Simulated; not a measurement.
# Ba2O4Cl2Sb, PBEsol: a self-consistent calculation at fixed positions

Program: an electronic-structure code (development build), plane waves with its own PAW datasets. The cell is a crystal's, with a point defect. It was generated, and needn't be a real material.

## Input

Lengths are in Å, energies in eV and positions fractional. Keys for the starting density, mixing and convergence are left out.

```yaml
crystal:
  lattice:
    - [5.751679, 0.013945, -0.054961]
    - [2.860589, -6.33864, 0.016795]
    - [0.051813, 0.038167, -5.449393]
  atoms:
    - { symbol: Ba, position: [0.855539, 0.264141, 0.737001] }
    - { symbol: Ba, position: [0.163056, 0.707674, 0.249704] }
    - { symbol: O, position: [0.327489, 0.981765, 0.997267] }
    - { symbol: O, position: [0.7357, 0.954992, 0.483583] }
    - { symbol: O, position: [0.740989, 0.988661, 0.986378] }
    - { symbol: O, position: [0.285079, 0.021123, 0.497137] }
    - { symbol: Cl, position: [0.262306, 0.508202, 0.75221] }
    - { symbol: Cl, position: [0.740997, 0.51258, 0.262928] }
    - { symbol: Sb, position: [0.419432, 0.118412, 0.248895] }
kpoints:
  mp_grid: { grid: [4, 3, 4], shift: [0.5, 0.0, 0.5] }
magnetization:
  spin_polarized: false
scf:
  occupations: { method: methfessel_paxton, width: 0.0163 }
  lower_state_search: "off"
hamiltonian:
  pseudopotentials: { kind: paw }
  xc: pbesol
basis:
  ecutwfc: 420
```

## Result

- Free energy: -22501.0175 eV per cell, -2500.1131 eV per atom (its zero depends on the PAW datasets)
- Energy extrapolated to zero smearing: -22501.0174 eV per cell
- Valence electrons: 73
- k-points at the start of the run: 24
- Spin: not polarised

Electrons near each atom are the smooth valence density's integral over a sphere (radii in Å: Ba 1.40, O 0.95, Cl 1.28, Sb 1.40). The spheres may overlap, only waves up to 11 Å⁻¹ are summed, and the values aren't ionic charges.

| Atom | Electrons |
|---|---|
| Ba 1 | 7.35 |
| Ba 2 | 7.37 |
| O 3 | 5.57 |
| O 4 | 5.41 |
| O 5 | 5.39 |
| O 6 | 5.65 |
| Cl 7 | 6.22 |
| Cl 8 | 6.21 |
| Sb 9 | 13.79 |

Long-wave Fourier components of the smooth valence density, as its integral over the cell times exp(-iG·r), in electrons:

| h k l | d, Å | Re | Im |
|---|---|---|---|
| 0 1 0 | 6.345 | 17.2 | -6.14 |
| 0 0 1 | 5.448 | -0.86 | -12.2 |
| 1 0 0 | 5.247 | -8.34 | -5.50 |
| 1 1 0 | 5.229 | -8.28 | 3.32 |
| 0 1 -1 | 4.162 | -2.95 | 7.64 |
| 0 1 1 | 4.105 | 4.07 | -6.42 |
| 1 0 1 | 3.824 | -5.16 | 9.02 |
| 1 1 1 | 3.795 | 0.97 | 12.0 |
| 1 1 -1 | 3.751 | 0.59 | -9.76 |
| 1 0 -1 | 3.736 | 2.26 | -9.52 |
| 1 -1 0 | 3.415 | -12.1 | -7.26 |
| 1 2 0 | 3.400 | -19.8 | 6.68 |
| 0 2 0 | 3.172 | 18.6 | -8.46 |
| 1 -1 1 | 2.923 | -20.3 | 3.55 |

This state isn't known to be the ground state.
